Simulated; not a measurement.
# Y3Sb2, a composed functional: a self-consistent calculation at fixed positions

Program: an electronic-structure code (development build), plane waves with its own PAW datasets. The cell is a known structure type with other elements put in, then strained and with its atoms displaced. It was generated, and needn't be a real material.

## Input

Lengths are in Å, energies in eV and positions fractional. Keys for the starting density, mixing and convergence are left out.

```yaml
crystal:
  lattice:
    - [5.661073, 0.060932, -0.009489]
    - [-2.777768, 4.974368, -0.043806]
    - [-2.822767, 1.579798, 5.878616]
  atoms:
    - { symbol: "Y", position: [0.061451, 0.028675, 0.057983] }
    - { symbol: "Y", position: [0.455909, 0.639995, 0.235251] }
    - { symbol: "Y", position: [0.614563, 0.464545, 0.826298] }
    - { symbol: Sb, position: [0.780624, 0.127323, 0.386114] }
    - { symbol: Sb, position: [0.245794, 0.78134, 0.660199] }
kpoints:
  mp_grid: { grid: [2, 2, 2], shift: [0, 0, 0] }
magnetization:
  spin_polarized: false
scf:
  occupations: { method: methfessel_paxton, width: 0.2054 }
hamiltonian:
  pseudopotentials: { kind: paw }
  xc: { exchange: pbesol, correlation: pbesol, exx: { coeff: 0.281 } }
basis:
  ecutwfc: 420
```

## Result

The hybrid ran on the mesh above. Its free energy and density were then corrected to a 4×4×3 mesh, by adding the change that a PBEsol run showed between the two meshes.

- Free energy: -24316.9234 eV per cell, -4863.3847 eV per atom (its zero depends on the PAW datasets)
- Valence electrons: 63
- k-points at the start of the run: 8
- Spin: not polarised

Electrons near each atom are the smooth valence density's integral over a sphere (radii in Å: Y 1.40, Sb 1.40). The spheres may overlap, only waves up to 11 Å⁻¹ are summed, and the values aren't ionic charges.

| Atom | Electrons |
|---|---|
| Y 1 | 8.70 |
| Y 2 | 8.81 |
| Y 3 | 8.75 |
| Sb 4 | 13.07 |
| Sb 5 | 13.01 |

Long-wave Fourier components of the smooth valence density, as its integral over the cell times exp(-iG·r), in electrons:

| h k l | d, Å | Re | Im |
|---|---|---|---|
| 0 0 1 | 5.889 | -3.63 | -1.66 |
| 0 1 0 | 4.839 | 5.69 | 6.18 |
| 1 0 0 | 4.771 | -3.57 | -0.09 |
| 1 -1 -1 | 4.698 | 0.16 | -2.59 |
| 1 0 -1 | 4.356 | -8.68 | -1.42 |
| 0 1 1 | 4.317 | -12.6 | -8.68 |
| 1 -1 0 | 4.286 | -3.47 | 6.11 |
| 0 1 -1 | 3.344 | 3.54 | 5.35 |
| 1 0 1 | 3.282 | 9.50 | -3.59 |
| 1 -1 -2 | 3.264 | 8.95 | -2.97 |
| 0 0 2 | 2.945 | -6.52 | 0.47 |
| 1 1 0 | 2.901 | 28.1 | -4.59 |
| 1 0 -2 | 2.897 | 30.7 | 6.73 |
| 1 -1 1 | 2.872 | 28.0 | -11.7 |

This state isn't known to be the ground state.
